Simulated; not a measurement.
# Fe4Cr4As4, PBE: a self-consistent calculation at fixed positions

Program: an electronic-structure code (development build), plane waves with its own PAW datasets. The cell is a known structure type with other elements put in, then strained and with its atoms displaced. It was generated, and needn't be a real material.

## Input

Lengths are in Å, energies in eV and positions fractional. Keys for the starting density, mixing and convergence are left out.

```yaml
crystal:
  lattice:
    - [5.901493, 0.134715, 0.111231]
    - [0.082427, 3.720297, 0.004507]
    - [0.126963, 0.008408, 6.956123]
  atoms:
    - { symbol: Fe, position: [0.133708, 0.291789, 0.557277] }
    - { symbol: Fe, position: [0.352481, 0.776597, 0.060536] }
    - { symbol: Fe, position: [0.656916, 0.262478, 0.935507] }
    - { symbol: Fe, position: [0.863656, 0.766749, 0.424765] }
    - { symbol: Cr, position: [0.0196, 0.246803, 0.173783] }
    - { symbol: Cr, position: [0.468052, 0.721149, 0.683584] }
    - { symbol: Cr, position: [0.503067, 0.249518, 0.341002] }
    - { symbol: Cr, position: [0.9722, 0.7493, 0.803601] }
    - { symbol: As, position: [0.780558, 0.251226, 0.62592] }
    - { symbol: As, position: [0.743713, 0.757923, 0.111315] }
    - { symbol: As, position: [0.286644, 0.260808, 0.865106] }
    - { symbol: As, position: [0.235608, 0.783336, 0.381739] }
kpoints:
  mp_grid: { grid: [3, 5, 3], shift: [0.5, 0.5, 0.0] }
magnetization:
  spin_polarized: false
scf:
  occupations: { method: fermi_dirac }
  lower_state_search: "off"
hamiltonian:
  pseudopotentials: { kind: paw }
  xc: pbe
basis:
  ecutwfc: 420
```

## Result

- Free energy: -50856.9343 eV per cell, -4238.0779 eV per atom (its zero depends on the PAW datasets)
- Energy extrapolated to zero smearing: -50856.6351 eV per cell
- Valence electrons: 180
- k-points at the start of the run: 23
- Spin: not polarised

Electrons near each atom are the smooth valence density's integral over a sphere (radii in Å: Fe 1.40, Cr 1.40, As 1.40). The spheres may overlap, only waves up to 11 Å⁻¹ are summed, and the values aren't ionic charges.

| Atom | Electrons |
|---|---|
| Fe 1 | 16.63 |
| Fe 2 | 16.25 |
| Fe 3 | 16.46 |
| Fe 4 | 16.40 |
| Cr 5 | 13.43 |
| Cr 6 | 13.54 |
| Cr 7 | 13.41 |
| Cr 8 | 13.51 |
| As 9 | 14.94 |
| As 10 | 14.76 |
| As 11 | 14.80 |
| As 12 | 14.93 |

Long-wave Fourier components of the smooth valence density, as its integral over the cell times exp(-iG·r), in electrons:

| h k l | d, Å | Re | Im |
|---|---|---|---|
| 0 0 1 | 6.952 | -1.85 | 2.40 |
| 1 0 0 | 5.894 | 2.62 | -0.80 |
| 1 0 1 | 4.580 | -17.1 | 1.77 |
| 1 0 -1 | 4.416 | -14.7 | 5.22 |
| 0 1 0 | 3.717 | -0.53 | -0.18 |
| 0 0 2 | 3.476 | 10.4 | 2.12 |
| 0 1 1 | 3.280 | 14.6 | -5.92 |
| 0 1 -1 | 3.277 | -10.7 | 8.45 |
| 1 1 0 | 3.210 | 1.10 | 0.95 |
| 1 -1 0 | 3.083 | -0.58 | -0.56 |
| 1 0 2 | 3.044 | 8.51 | -4.20 |
| 2 0 0 | 2.947 | -12.6 | 10.2 |
| 1 0 -2 | 2.947 | -11.2 | 6.35 |
| 1 1 1 | 2.938 | 0.08 | -0.84 |

This state isn't known to be the ground state.
